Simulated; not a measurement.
# Gd2Rh4Si2Cr2, r2SCAN +U: a self-consistent calculation at fixed positions

Program: an electronic-structure code (development build), plane waves with its own PAW datasets. The cell is disordered. It was generated, and needn't be a real material.

## Input

Lengths are in Å, energies in eV and positions fractional. Keys for the starting density, mixing and convergence are left out.

```yaml
crystal:
  lattice:
    - [5.592467, 0.949578, -0.801989]
    - [0.108248, 5.555001, 0.724004]
    - [-1.278514, 0.858847, 5.927211]
  atoms:
    - { symbol: Gd, position: [0.609474, 0.200562, 0.534138] }
    - { symbol: Gd, position: [0.033586, 0.889839, 0.056575] }
    - { symbol: Rh, position: [0.088457, 0.435632, 0.431898] }
    - { symbol: Rh, position: [0.496391, 0.699429, 0.998379] }
    - { symbol: Rh, position: [0.692501, 0.70845, 0.438802] }
    - { symbol: Rh, position: [0.076542, 0.972923, 0.505937] }
    - { symbol: Si, position: [0.791627, 0.294605, 0.138695] }
    - { symbol: Si, position: [0.411695, 0.602332, 0.635134] }
    - { symbol: Cr, position: [0.444191, 0.116609, 0.081514] }
    - { symbol: Cr, position: [0.11435, 0.531276, 0.817609] }
kpoints:
  mp_grid: { grid: [4, 4, 4], shift: [0.0, 0.0, 0.0] }
magnetization:
  spin_polarized: false
scf:
  occupations: { method: cold, width: 0.1113 }
hamiltonian:
  pseudopotentials: { kind: paw }
  xc: r2scan
  hubbard:
    projectors: all-electron-ortho-atomic
    sites:
      - { species: Cr, l: d, u_eff: 3.71 }
      - { species: Gd, l: f, u_eff: 6.57 }
basis:
  ecutwfc: 500
```

## Result

- Free energy: -52370.3404 eV per cell, -5237.0340 eV per atom (its zero depends on the PAW datasets)
- Energy extrapolated to zero smearing: -52370.3419 eV per cell
- Valence electrons: 140
- k-points at the start of the run: 36
- Spin: not polarised

Electrons near each atom are the smooth valence density's integral over a sphere (radii in Å: Gd 1.40, Rh 1.40, Si 1.40, Cr 1.40). The spheres may overlap, only waves up to 11 Å⁻¹ are summed, and the values aren't ionic charges.

| Atom | Electrons |
|---|---|
| Gd 1 | 16.16 |
| Gd 2 | 16.16 |
| Rh 3 | 16.58 |
| Rh 4 | 16.57 |
| Rh 5 | 16.54 |
| Rh 6 | 16.56 |
| Si 7 | 3.79 |
| Si 8 | 4.04 |
| Cr 9 | 13.48 |
| Cr 10 | 13.47 |

Eigenvalues of the Hubbard occupation matrices (for one spin):

- Gd 1 4f: 0.00 0.00 0.00 0.97 0.98 0.98 0.99
- Gd 2 4f: 0.00 0.00 0.00 0.96 0.98 0.99 0.99
- Cr 9 3d: 0.09 0.14 0.73 0.77 0.83
- Cr 10 3d: 0.16 0.20 0.35 0.88 0.90

Long-wave Fourier components of the smooth valence density, as its integral over the cell times exp(-iG·r), in electrons:

| h k l | d, Å | Re | Im |
|---|---|---|---|
| 0 0 1 | 5.477 | -12.0 | -7.88 |
| 1 0 0 | 5.234 | 4.65 | -5.86 |
| 0 1 0 | 5.209 | 2.79 | 13.2 |
| 1 0 -1 | 4.792 | -20.4 | -16.6 |
| 0 1 1 | 4.623 | 6.30 | 5.22 |
| 1 1 0 | 4.321 | -3.25 | 8.03 |
| 1 -1 -1 | 3.608 | 4.05 | 9.57 |
| 1 1 -1 | 3.451 | 14.9 | -7.44 |
| 1 1 1 | 3.337 | -0.99 | 3.05 |
| 1 -1 0 | 3.276 | 0.84 | -3.02 |
| 0 1 -1 | 3.269 | 4.90 | 23.3 |
| 1 0 1 | 3.225 | -6.58 | -10.8 |
| 1 0 -2 | 2.920 | -7.42 | -8.01 |
| 0 1 2 | 2.847 | 6.43 | -19.8 |

This state isn't known to be the ground state.
